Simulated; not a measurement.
# Y4Na4O8, PBE: a self-consistent calculation at fixed positions

Program: an electronic-structure code (development build), plane waves with its own PAW datasets. The cell is strained, with displaced atoms. It was generated, and needn't be a real material.

## Input

Lengths are in Å, energies in eV and positions fractional. Keys for the starting density, mixing and convergence are left out.

```yaml
crystal:
  lattice:
    - [-0.131039, 6.546843, 3.35996]
    - [4.842492, -0.045248, 3.35709]
    - [4.92207, -0.09308, -3.271424]
  atoms:
    - { symbol: "Y", position: [0.634053, 0.676337, 0.078016] }
    - { symbol: "Y", position: [0.36716, 0.321336, 0.929] }
    - { symbol: Na, position: [0.128977, 0.435344, 0.319754] }
    - { symbol: Na, position: [0.874145, 0.558154, 0.692597] }
    - { symbol: "Y", position: [0.098877, 0.966702, 0.788563] }
    - { symbol: "Y", position: [0.908105, 0.054596, 0.194408] }
    - { symbol: O, position: [0.62266, 0.926792, 0.283315] }
    - { symbol: O, position: [0.621397, 0.448598, 0.847059] }
    - { symbol: O, position: [0.373968, 0.048609, 0.731172] }
    - { symbol: O, position: [0.398154, 0.553926, 0.166598] }
    - { symbol: Na, position: [0.647938, 0.158812, 0.581579] }
    - { symbol: Na, position: [0.374344, 0.825814, 0.448954] }
    - { symbol: O, position: [0.106567, 0.149399, 0.054642] }
    - { symbol: O, position: [0.122322, 0.713302, 0.573055] }
    - { symbol: O, position: [0.866202, 0.823378, 0.941824] }
    - { symbol: O, position: [0.863462, 0.301958, 0.414934] }
kpoints:
  mp_grid: { grid: [3, 4, 4], shift: [0.0, 0.0, 0.0] }
magnetization:
  spin_polarized: false
scf:
  occupations: { method: fermi_dirac }
  lower_state_search: "off"
hamiltonian:
  pseudopotentials: { kind: paw }
  xc: pbe
basis:
  ecutwfc: 420
```

## Result

- Free energy: -25903.0412 eV per cell, -1618.9401 eV per atom (its zero depends on the PAW datasets)
- Energy extrapolated to zero smearing: -25903.0412 eV per cell
- Valence electrons: 128
- k-points at the start of the run: 26
- Spin: not polarised

Electrons near each atom are the smooth valence density's integral over a sphere (radii in Å: Y 1.40, Na 1.40, O 0.95). The spheres may overlap, only waves up to 11 Å⁻¹ are summed, and the values aren't ionic charges.

| Atom | Electrons |
|---|---|
| Y 1 | 9.27 |
| Y 2 | 9.02 |
| Na 3 | 8.45 |
| Na 4 | 8.50 |
| Y 5 | 9.16 |
| Y 6 | 9.35 |
| O 7 | 5.67 |
| O 8 | 5.69 |
| O 9 | 5.70 |
| O 10 | 5.67 |
| Na 11 | 8.59 |
| Na 12 | 8.52 |
| O 13 | 5.79 |
| O 14 | 5.73 |
| O 15 | 5.70 |
| O 16 | 5.75 |

Long-wave Fourier components of the smooth valence density, as the integral over the cell of the density times exp(-iG·r), in electrons:

| h k l | d, Å | Re | Im |
|---|---|---|---|
| 1 0 0 | 6.521 | 2.71 | 2.01 |
| 1 0 -1 | 5.112 | -4.92 | 0.95 |
| 0 1 0 | 5.056 | 4.21 | 0.66 |
| 1 1 0 | 5.042 | 3.58 | -3.67 |
| 0 0 1 | 5.012 | 3.45 | 1.06 |
| 0 1 1 | 4.881 | -1.44 | 0.55 |
| 1 -1 -1 | 3.961 | 5.02 | 0.27 |
| 1 1 1 | 3.856 | -2.01 | -1.26 |
| 2 0 -1 | 3.455 | 6.35 | 3.12 |
| 1 -1 0 | 3.411 | 2.37 | 1.20 |
| 2 1 0 | 3.398 | 1.49 | -0.29 |
| 1 0 1 | 3.363 | -2.32 | 1.31 |
| 1 1 -1 | 3.314 | 2.28 | 0.03 |
| 2 0 0 | 3.260 | 2.30 | -0.01 |

This state isn't known to be the ground state.
